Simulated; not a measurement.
# Hg2Y, PBE: a self-consistent calculation at fixed positions

Program: an electronic-structure code (development build), plane waves with its own PAW datasets. The cell is a known structure type with other elements put in, then strained and with its atoms displaced. It was generated, and needn't be a real material.

## Input

Lengths are in Å, energies in eV and positions fractional. Keys for the starting density, mixing and convergence are left out.

```yaml
crystal:
  lattice:
    - [2.420211, 4.19101, 0.001208]
    - [-2.416459, 4.188843, 0.001306]
    - [-7.1e-05, 0.001047, 3.490686]
  atoms:
    - { symbol: Hg, position: [0.317782, 0.299947, 0.510404] }
    - { symbol: Hg, position: [0.65168, 0.662057, 0.49522] }
    - { symbol: "Y", position: [0.036088, 0.976835, 0.023256] }
kpoints:
  mp_grid: { grid: [4, 4, 5], shift: [0.0, 0.0, 0.5] }
magnetization:
  spin_polarized: false
scf:
  occupations: { method: fermi_dirac }
  lower_state_search: "off"
hamiltonian:
  pseudopotentials: { kind: paw }
  xc: pbe
basis:
  ecutwfc: 420
```

## Result

- Free energy: -31476.6183 eV per cell, -10492.2061 eV per atom (its zero depends on the PAW datasets)
- Energy extrapolated to zero smearing: -31476.5904 eV per cell
- Valence electrons: 51
- k-points at the start of the run: 42
- Spin: not polarised

Electrons near each atom are the smooth valence density's integral over a sphere (radii in Å: Hg 1.40, Y 1.40). The spheres may overlap, only waves up to 11 Å⁻¹ are summed, and the values aren't ionic charges.

| Atom | Electrons |
|---|---|
| Hg 1 | 18.74 |
| Hg 2 | 18.74 |
| Y 3 | 8.83 |

Long-wave Fourier components of the smooth valence density, as its integral over the cell times exp(-iG·r), in electrons:

| h k l | d, Å | Re | Im |
|---|---|---|---|
| 1 0 0 | 4.191 | -8.45 | -3.11 |
| 1 1 0 | 4.190 | -10.4 | -4.43 |
| 0 1 0 | 4.187 | -5.88 | -0.52 |
| 0 0 1 | 3.491 | -22.0 | -0.40 |
| 1 1 1 | 2.683 | 16.3 | 1.37 |
| 1 0 1 | 2.682 | 16.3 | -0.69 |
| 1 0 -1 | 2.682 | 14.7 | 0.81 |
| 0 1 1 | 2.682 | 14.9 | 1.05 |
| 1 1 -1 | 2.681 | 18.0 | 3.50 |
| 0 1 -1 | 2.681 | 12.7 | 2.45 |
| 2 1 0 | 2.420 | 22.7 | 4.92 |
| 1 -1 0 | 2.418 | 23.6 | -1.90 |
| 1 2 0 | 2.418 | 22.5 | 6.71 |
| 2 0 0 | 2.095 | -5.35 | -2.98 |

This state isn't known to be the ground state.
